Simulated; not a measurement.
# MoLuSr2O6, PBE +U: a self-consistent calculation at fixed positions

Program: an electronic-structure code (development build), plane waves with its own PAW datasets. The cell is a known structure type with other elements put in, at an estimated volume. It was generated, and needn't be a real material.

## Input

Lengths are in Å, energies in eV and positions fractional. Keys for the starting density, mixing and convergence are left out.

```yaml
crystal:
  lattice:
    - [0.0, 4.21405749, 4.21405749]
    - [4.21405749, 0.0, 4.21405749]
    - [4.21405749, 4.21405749, 0.0]
  atoms:
    - { symbol: Mo, position: [0.0, 0.0, 0.0], spin: 1.0 }
    - { symbol: Lu, position: [0.5, 0.5, 0.5] }
    - { symbol: Sr, position: [0.25, 0.25, 0.25] }
    - { symbol: Sr, position: [0.75, 0.75, 0.75] }
    - { symbol: O, position: [0.761031085, 0.238968915, 0.238968915] }
    - { symbol: O, position: [0.238968915, 0.761031085, 0.761031085] }
    - { symbol: O, position: [0.238968915, 0.761031085, 0.238968915] }
    - { symbol: O, position: [0.761031085, 0.238968915, 0.761031085] }
    - { symbol: O, position: [0.238968915, 0.238968915, 0.761031085] }
    - { symbol: O, position: [0.761031085, 0.761031085, 0.238968915] }
kpoints:
  mp_grid: { grid: [4, 4, 4], shift: [0.0, 0.0, 0.0] }
magnetization:
  spin_polarized: true
scf:
  occupations: { method: gaussian, width: 0.0194 }
hamiltonian:
  pseudopotentials: { kind: paw }
  xc: pbe
  hubbard:
    projectors: all-electron-ortho-atomic
    sites: [{ species: Mo, l: d, u_eff: 2.74 }]
basis:
  ecutwfc: 420
```

## Result

- Free energy: -30190.9870 eV per cell, -3019.0987 eV per atom (its zero depends on the PAW datasets)
- Energy extrapolated to zero smearing: -30190.9870 eV per cell
- Valence electrons: 95
- k-points at the start of the run: 36 (the crystal's symmetry wasn't imposed)
- Spin: collinear
- Total spin moment of the cell: about 1.0 μB

Electrons near each atom are the smooth valence density's integral over a sphere (radii in Å: Mo 1.40, Lu 1.40, Sr 1.40, O 0.95). The spheres may overlap, only waves up to 11 Å⁻¹ are summed, and the values aren't ionic charges. The spin moments are the program's own, from other spheres that don't overlap.

| Atom | Electrons | Spin moment, μB |
|---|---|---|
| Mo 1 | 13.03 | 0.58 |
| Lu 2 | 23.22 | 0.01 |
| Sr 3 | 7.93 | 0.00 |
| Sr 4 | 7.93 | 0.00 |
| O 5 | 5.68 | 0.00 |
| O 6 | 5.68 | 0.00 |
| O 7 | 5.68 | 0.00 |
| O 8 | 5.68 | 0.00 |
| O 9 | 5.68 | 0.00 |
| O 10 | 5.68 | 0.00 |

Eigenvalues of the Hubbard occupation matrices (spin up; spin down):

- Mo 1 4d: 0.37 0.37 0.40 0.40 0.95; 0.25 0.30 0.30 0.38 0.38

Long-wave Fourier components of the smooth valence density, as its integral over the cell times exp(-iG·r), in electrons:

| h k l | d, Å | Re | Im |
|---|---|---|---|
| 0 0 1 | 4.866 | -8.20 | 0.00 |
| 0 1 0 | 4.866 | -8.22 | 0.00 |
| 1 0 0 | 4.866 | -8.20 | 0.00 |
| 1 1 1 | 4.866 | -8.20 | 0.00 |
| 0 1 1 | 4.214 | 28.0 | 0.00 |
| 1 0 1 | 4.214 | 28.0 | 0.00 |
| 1 1 0 | 4.214 | 28.0 | 0.00 |
| 1 2 1 | 2.980 | 24.8 | 0.00 |
| 2 1 1 | 2.980 | 24.9 | 0.00 |
| 0 1 -1 | 2.980 | 24.8 | 0.00 |
| 1 0 -1 | 2.980 | 24.9 | 0.00 |
| 1 1 2 | 2.980 | 24.9 | 0.00 |
| 1 -1 0 | 2.980 | 24.8 | 0.00 |
| 0 1 2 | 2.541 | -9.78 | 0.00 |

This state isn't known to be the ground state.
